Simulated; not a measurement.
# Hg4In4, a composed functional: a self-consistent calculation at fixed positions

Program: an electronic-structure code (development build), plane waves with its own PAW datasets. The cell is strained, with displaced atoms. It was generated, and needn't be a real material.

## Input

Lengths are in Å, energies in eV and positions fractional. Keys for the starting density, mixing and convergence are left out.

```yaml
crystal:
  lattice:
    - [5.360602, 3.006447, 0.05653]
    - [-3.556125, 4.057608, 4.286145]
    - [0.080094, -2.063511, 4.384798]
  atoms:
    - { symbol: Hg, position: [0.049605, 0.986749, 0.978772] }
    - { symbol: Hg, position: [0.027285, 0.475976, 0.526157] }
    - { symbol: Hg, position: [0.523291, 0.773026, 0.29212] }
    - { symbol: Hg, position: [0.515224, 0.293874, 0.755007] }
    - { symbol: In, position: [0.245817, 0.380215, 0.161615] }
    - { symbol: In, position: [0.23522, 0.893577, 0.60345] }
    - { symbol: In, position: [0.731399, 0.136245, 0.457817] }
    - { symbol: In, position: [0.680778, 0.629803, 0.867417] }
kpoints:
  mp_grid: { grid: [3, 3, 4], shift: [0.0, 0.5, 0.5] }
magnetization:
  spin_polarized: false
scf:
  occupations: { method: fermi_dirac }
  lower_state_search: "off"
hamiltonian:
  pseudopotentials: { kind: paw }
  xc:
    exchange: { pbe: { weight: 1.0, kappa: 0.455, mu: 0.1891 } }
    correlation: { pbe: { weight: 1.0, beta: 0.0584 } }
basis:
  ecutwfc: 420
```

## Result

- Free energy: -77282.2203 eV per cell, -9660.2775 eV per atom (its zero depends on the PAW datasets)
- Energy extrapolated to zero smearing: -77282.1659 eV per cell
- Valence electrons: 132
- k-points at the start of the run: 18
- Spin: not polarised

Electrons near each atom are the smooth valence density's integral over a sphere (radii in Å: Hg 1.40, In 1.40). The spheres may overlap, only waves up to 11 Å⁻¹ are summed, and the values aren't ionic charges.

| Atom | Electrons |
|---|---|
| Hg 1 | 18.65 |
| Hg 2 | 18.64 |
| Hg 3 | 18.66 |
| Hg 4 | 18.74 |
| In 5 | 11.47 |
| In 6 | 11.50 |
| In 7 | 11.50 |
| In 8 | 11.54 |

Long-wave Fourier components of the smooth valence density, as its integral over the cell times exp(-iG·r), in electrons:

| h k l | d, Å | Re | Im |
|---|---|---|---|
| 0 1 0 | 6.528 | -1.87 | -1.74 |
| 1 0 0 | 6.005 | -5.45 | -5.18 |
| 1 -1 0 | 4.676 | 4.95 | 0.74 |
| 0 0 1 | 4.568 | -9.20 | 7.63 |
| 0 1 1 | 4.368 | 23.7 | -0.26 |
| 1 1 0 | 4.202 | 3.54 | -5.51 |
| 1 -1 -1 | 3.953 | 5.01 | -14.4 |
| 1 0 -1 | 3.924 | 5.17 | -4.75 |
| 1 0 1 | 3.403 | -3.11 | -1.69 |
| 0 1 -1 | 3.327 | -3.56 | 4.74 |
| 0 2 0 | 3.264 | 2.53 | 16.8 |
| 1 1 1 | 3.223 | 3.62 | 9.94 |
| 0 2 1 | 3.103 | 4.53 | 3.11 |
| 1 -2 -1 | 3.015 | 0.49 | -0.99 |

This state isn't known to be the ground state.
